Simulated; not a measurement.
# Nb4Ir4Ge4, a composed functional: a self-consistent calculation at fixed positions

Program: an electronic-structure code (development build), plane waves with its own PAW datasets. The cell is strained, with displaced atoms. It was generated, and needn't be a real material.

## Input

Lengths are in Å, energies in eV and positions fractional. Keys for the starting density, mixing and convergence are left out.

```yaml
crystal:
  lattice:
    - [6.491605, -0.00431, 0.007132]
    - [-0.002599, 3.913771, 0.000243]
    - [0.008188, 0.000462, 7.443471]
  atoms:
    - { symbol: Nb, position: [0.020896, 0.215456, 0.624654] }
    - { symbol: Nb, position: [0.556722, 0.730219, 0.15329] }
    - { symbol: Nb, position: [0.48094, 0.278417, 0.818158] }
    - { symbol: Nb, position: [0.023431, 0.717438, 0.316913] }
    - { symbol: Ir, position: [0.36208, 0.240161, 0.430699] }
    - { symbol: Ir, position: [0.112849, 0.751563, 0.942157] }
    - { symbol: Ir, position: [0.83027, 0.179055, 0.063599] }
    - { symbol: Ir, position: [0.6917, 0.707899, 0.512808] }
    - { symbol: Ge, position: [0.704948, 0.21422, 0.365339] }
    - { symbol: Ge, position: [0.800015, 0.715655, 0.870332] }
    - { symbol: Ge, position: [0.200255, 0.293296, 0.150074] }
    - { symbol: Ge, position: [0.236276, 0.751598, 0.683054] }
kpoints:
  mp_grid: { grid: [3, 5, 3], shift: [0.0, 0.5, 0.0] }
magnetization:
  spin_polarized: false
scf:
  occupations: { method: fermi_dirac }
  lower_state_search: "off"
hamiltonian:
  pseudopotentials: { kind: paw }
  xc: { exchange: rpw86, correlation: pbe }
basis:
  ecutwfc: 420
```

## Result

- Free energy: -83720.0202 eV per cell, -6976.6684 eV per atom (its zero depends on the PAW datasets)
- Energy extrapolated to zero smearing: -83719.8977 eV per cell
- Valence electrons: 176
- k-points at the start of the run: 23
- Spin: not polarised

Electrons near each atom are the smooth valence density's integral over a sphere (radii in Å: Nb 1.40, Ir 1.40, Ge 1.40). The spheres may overlap, only waves up to 11 Å⁻¹ are summed, and the values aren't ionic charges.

| Atom | Electrons |
|---|---|
| Nb 1 | 11.53 |
| Nb 2 | 11.41 |
| Nb 3 | 11.24 |
| Nb 4 | 11.50 |
| Ir 5 | 16.21 |
| Ir 6 | 16.76 |
| Ir 7 | 16.46 |
| Ir 8 | 16.35 |
| Ge 9 | 14.38 |
| Ge 10 | 14.09 |
| Ge 11 | 13.72 |
| Ge 12 | 14.10 |

Long-wave Fourier components of the smooth valence density, as the integral over the cell of the density times exp(-iG·r), in electrons:

| h k l | d, Å | Re | Im |
|---|---|---|---|
| 0 0 1 | 7.444 | 0.35 | -6.11 |
| 1 0 0 | 6.492 | 9.50 | 4.94 |
| 1 0 1 | 4.898 | 22.8 | 5.13 |
| 1 0 -1 | 4.887 | 6.91 | -3.45 |
| 0 1 0 | 3.914 | -2.33 | 1.37 |
| 0 0 2 | 3.722 | 10.3 | 6.21 |
| 0 1 1 | 3.464 | -20.2 | 6.39 |
| 0 1 -1 | 3.464 | 21.1 | 8.86 |
| 1 -1 0 | 3.354 | 8.18 | -7.64 |
| 1 1 0 | 3.350 | -1.82 | 14.4 |
| 2 0 0 | 3.246 | -21.9 | -12.5 |
| 1 0 2 | 3.232 | -11.4 | 7.10 |
| 1 0 -2 | 3.226 | 16.2 | 21.5 |
| 1 -1 1 | 3.059 | 6.71 | 3.81 |

This state isn't known to be the ground state.
